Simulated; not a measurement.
# Pb2Ru2, BLYP: a self-consistent calculation at fixed positions

Program: an electronic-structure code (development build), plane waves with its own PAW datasets. The cell is a known structure type with other elements put in, at an estimated volume. It was generated, and needn't be a real material.

## Input

Lengths are in Å, energies in eV and positions fractional. Keys for the starting density, mixing and convergence are left out.

```yaml
crystal:
  lattice:
    - [3.99235402, 0.0, 0.0]
    - [-1.99617651, 3.45748, 0.0]
    - [0.0, 0.0, 5.56509906]
  atoms:
    - { symbol: Pb, position: [0.3333, 0.6667, 0.25] }
    - { symbol: Pb, position: [0.6666, 0.3333, 0.75] }
    - { symbol: Ru, position: [0.0, 0.0, 0.0] }
    - { symbol: Ru, position: [0.0, 0.0, 0.5] }
kpoints:
  mp_grid: { grid: [5, 5, 3], shift: [0.0, 0.0, 0.5] }
magnetization:
  spin_polarized: false
scf:
  occupations: { method: fermi_dirac, width: 0.0274 }
  lower_state_search: "off"
hamiltonian:
  pseudopotentials: { kind: paw }
  xc: blyp
basis:
  ecutwfc: 420
```

## Result

- Free energy: -35651.2714 eV per cell, -8912.8179 eV per atom (its zero depends on the PAW datasets)
- Energy extrapolated to zero smearing: -35651.2642 eV per cell
- Valence electrons: 60
- k-points at the start of the run: 18
- Spin: not polarised

Electrons near each atom are the smooth valence density's integral over a sphere (radii in Å: Pb 1.40, Ru 1.40). The spheres may overlap, only waves up to 11 Å⁻¹ are summed, and the values aren't ionic charges.

| Atom | Electrons |
|---|---|
| Pb 1 | 12.37 |
| Pb 2 | 12.37 |
| Ru 3 | 15.36 |
| Ru 4 | 15.36 |

Long-wave Fourier components of the smooth valence density, as its integral over the cell times exp(-iG·r), in electrons:

| h k l | d, Å | Re | Im |
|---|---|---|---|
| 1 0 0 | 3.458 | 13.3 | 0.00 |
| 1 -1 0 | 3.458 | 13.3 | 0.00 |
| 0 1 0 | 3.458 | 13.3 | 0.00 |
| 1 0 1 | 2.937 | -12.7 | 0.00 |
| 1 0 -1 | 2.937 | 12.7 | 0.00 |
| 1 -1 1 | 2.937 | 12.7 | 0.00 |
| 1 -1 -1 | 2.937 | -12.7 | 0.00 |
| 0 1 1 | 2.937 | 12.7 | 0.00 |
| 0 1 -1 | 2.937 | -12.7 | 0.00 |
| 0 0 2 | 2.783 | 4.18 | 0.00 |
| 1 0 2 | 2.168 | 18.1 | 0.00 |
| 1 0 -2 | 2.168 | 18.1 | 0.00 |
| 1 -1 2 | 2.168 | 18.1 | 0.00 |
| 1 -1 -2 | 2.168 | 18.1 | 0.00 |

This state isn't known to be the ground state.
